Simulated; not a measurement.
# Y2Hg2O8, PBE: a self-consistent calculation at fixed positions

Program: an electronic-structure code (development build), plane waves with its own PAW datasets. The cell is a known structure type with other elements put in, then strained and with its atoms displaced. It was generated, and needn't be a real material.

## Input

Lengths are in Å, energies in eV and positions fractional. Keys for the starting density, mixing and convergence are left out.

```yaml
crystal:
  lattice:
    - [-3.776559, 3.776258, 3.309009]
    - [3.790577, -3.783768, 3.333518]
    - [3.760125, 3.767334, -3.317559]
  atoms:
    - { symbol: "Y", position: [0.991013, 0.957481, 0.994989] }
    - { symbol: "Y", position: [0.734775, 0.218209, 0.497247] }
    - { symbol: Hg, position: [0.486306, 0.505274, 0.976582] }
    - { symbol: Hg, position: [0.250822, 0.716452, 0.487959] }
    - { symbol: O, position: [0.533314, 0.388259, 0.199194] }
    - { symbol: O, position: [0.089491, 0.368483, 0.340017] }
    - { symbol: O, position: [0.182171, 0.340391, 0.815275] }
    - { symbol: O, position: [0.061787, 0.770524, 0.668524] }
    - { symbol: O, position: [0.219726, 0.938707, 0.317513] }
    - { symbol: O, position: [0.678165, 0.47531, 0.826717] }
    - { symbol: O, position: [0.598991, 0.926696, 0.70187] }
    - { symbol: O, position: [0.713703, 0.872492, 0.192154] }
kpoints:
  mp_grid: { grid: [4, 4, 4], shift: [0.0, 0.0, 0.5] }
magnetization:
  spin_polarized: false
scf:
  occupations: { method: fermi_dirac }
  lower_state_search: "off"
hamiltonian:
  pseudopotentials: { kind: paw }
  xc: pbe
basis:
  ecutwfc: 420
```

## Result

- Free energy: -39843.9062 eV per cell, -3320.3255 eV per atom (its zero depends on the PAW datasets)
- Energy extrapolated to zero smearing: -39843.7251 eV per cell
- Valence electrons: 110
- k-points at the start of the run: 32
- Spin: not polarised

Electrons near each atom are the smooth valence density's integral over a sphere (radii in Å: Y 1.40, Hg 1.40, O 0.95). The spheres may overlap, only waves up to 11 Å⁻¹ are summed, and the values aren't ionic charges.

| Atom | Electrons |
|---|---|
| Y 1 | 8.80 |
| Y 2 | 8.59 |
| Hg 3 | 21.29 |
| Hg 4 | 19.94 |
| O 5 | 5.70 |
| O 6 | 5.73 |
| O 7 | 6.22 |
| O 8 | 5.61 |
| O 9 | 5.61 |
| O 10 | 5.77 |
| O 11 | 5.74 |
| O 12 | 5.69 |

Long-wave Fourier components of the smooth valence density, as its integral over the cell times exp(-iG·r), in electrons:

| h k l | d, Å | Re | Im |
|---|---|---|---|
| 1 -1 0 | 5.348 | 5.07 | 3.71 |
| 0 0 1 | 5.325 | -1.42 | 1.13 |
| 0 1 0 | 4.998 | -12.1 | 11.9 |
| 0 1 -1 | 4.991 | -9.75 | -4.51 |
| 1 0 0 | 4.980 | -9.55 | -10.3 |
| 1 0 -1 | 4.977 | -10.4 | 14.6 |
| 1 -1 -1 | 3.775 | 46.2 | -3.28 |
| 1 -1 1 | 3.772 | 46.8 | -3.28 |
| 1 1 -1 | 3.321 | 2.72 | 0.25 |
| 1 -2 0 | 3.020 | -14.1 | 9.54 |
| 1 -2 1 | 3.017 | -15.6 | -15.3 |
| 0 1 1 | 3.009 | -12.0 | -12.6 |
| 2 -1 -1 | 3.008 | -21.0 | -17.1 |
| 2 -1 0 | 3.008 | -8.75 | 7.58 |

This state isn't known to be the ground state.
